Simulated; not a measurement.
# Cd2Gd2Ga12, a composed functional: a self-consistent calculation at fixed positions

Program: an electronic-structure code (development build), plane waves with its own PAW datasets. The cell is disordered. It was generated, and needn't be a real material.

## Input

Lengths are in Å, energies in eV and positions fractional. Keys for the starting density, mixing and convergence are left out.

```yaml
crystal:
  lattice:
    - [6.054819, -0.546337, 1.030635]
    - [2.181352, 7.381655, 0.363067]
    - [1.0222, -1.23592, 6.654142]
  atoms:
    - { symbol: Cd, position: [0.003483, 0.865652, 0.355525] }
    - { symbol: Cd, position: [0.262449, 0.102393, 0.991903] }
    - { symbol: Gd, position: [0.242385, 0.188635, 0.443908] }
    - { symbol: Gd, position: [0.994021, 0.495097, 0.148613] }
    - { symbol: Ga, position: [0.666003, 0.047108, 0.69126] }
    - { symbol: Ga, position: [0.378178, 0.82231, 0.507146] }
    - { symbol: Ga, position: [0.420401, 0.78117, 0.065237] }
    - { symbol: Ga, position: [0.56196, 0.375082, 0.167434] }
    - { symbol: Ga, position: [0.793836, 0.202388, 0.36285] }
    - { symbol: Ga, position: [0.188217, 0.57512, 0.477054] }
    - { symbol: Ga, position: [0.690171, 0.616358, 0.585149] }
    - { symbol: Ga, position: [0.829279, 0.381849, 0.808107] }
    - { symbol: Ga, position: [0.271701, 0.650929, 0.802992] }
    - { symbol: Ga, position: [0.008406, 0.971064, 0.809954] }
    - { symbol: Ga, position: [0.702423, 0.953266, 0.160621] }
    - { symbol: Ga, position: [0.845642, 0.703618, 0.856051] }
kpoints:
  mp_grid: { grid: [3, 3, 3], shift: [0.0, 0.5, 0.0] }
magnetization:
  spin_polarized: false
scf:
  occupations: { method: cold, width: 0.0158 }
  lower_state_search: "off"
hamiltonian:
  pseudopotentials: { kind: paw }
  xc: { exchange: { slater: 0.36, rpw86: 0.64 }, correlation: lda }
basis:
  ecutwfc: 420
```

## Result

- Free energy: -80781.5245 eV per cell, -5048.8453 eV per atom (its zero depends on the PAW datasets)
- Energy extrapolated to zero smearing: -80781.5242 eV per cell
- Valence electrons: 232
- k-points at the start of the run: 14
- Spin: not polarised

Electrons near each atom are the smooth valence density's integral over a sphere (radii in Å: Cd 1.40, Gd 1.40, Ga 1.40). The spheres may overlap, only waves up to 11 Å⁻¹ are summed, and the values aren't ionic charges.

| Atom | Electrons |
|---|---|
| Cd 1 | 19.13 |
| Cd 2 | 19.01 |
| Gd 3 | 15.98 |
| Gd 4 | 15.99 |
| Ga 5 | 12.12 |
| Ga 6 | 12.39 |
| Ga 7 | 12.24 |
| Ga 8 | 12.16 |
| Ga 9 | 12.25 |
| Ga 10 | 12.32 |
| Ga 11 | 12.28 |
| Ga 12 | 12.17 |
| Ga 13 | 12.45 |
| Ga 14 | 12.40 |
| Ga 15 | 12.28 |
| Ga 16 | 12.59 |

Long-wave Fourier components of the smooth valence density, as its integral over the cell times exp(-iG·r), in electrons:

| h k l | d, Å | Re | Im |
|---|---|---|---|
| 0 1 0 | 7.449 | 15.6 | 18.8 |
| 0 0 1 | 6.387 | -1.33 | -6.90 |
| 1 0 0 | 5.657 | 19.0 | -1.85 |
| 0 1 -1 | 5.291 | 14.6 | -0.81 |
| 1 0 1 | 5.245 | -9.08 | 2.52 |
| 1 1 0 | 5.146 | 2.35 | -4.12 |
| 0 1 1 | 4.501 | -14.1 | -6.60 |
| 1 1 1 | 4.486 | -1.78 | -10.6 |
| 1 -1 1 | 4.114 | -2.25 | -10.3 |
| 1 -1 0 | 4.056 | -10.4 | -9.29 |
| 0 2 0 | 3.724 | 4.58 | -10.9 |
| 1 1 -1 | 3.655 | -26.1 | -13.2 |
| 1 0 -1 | 3.647 | 2.36 | 3.42 |
| 1 2 0 | 3.529 | -5.20 | 17.5 |

This state isn't known to be the ground state.
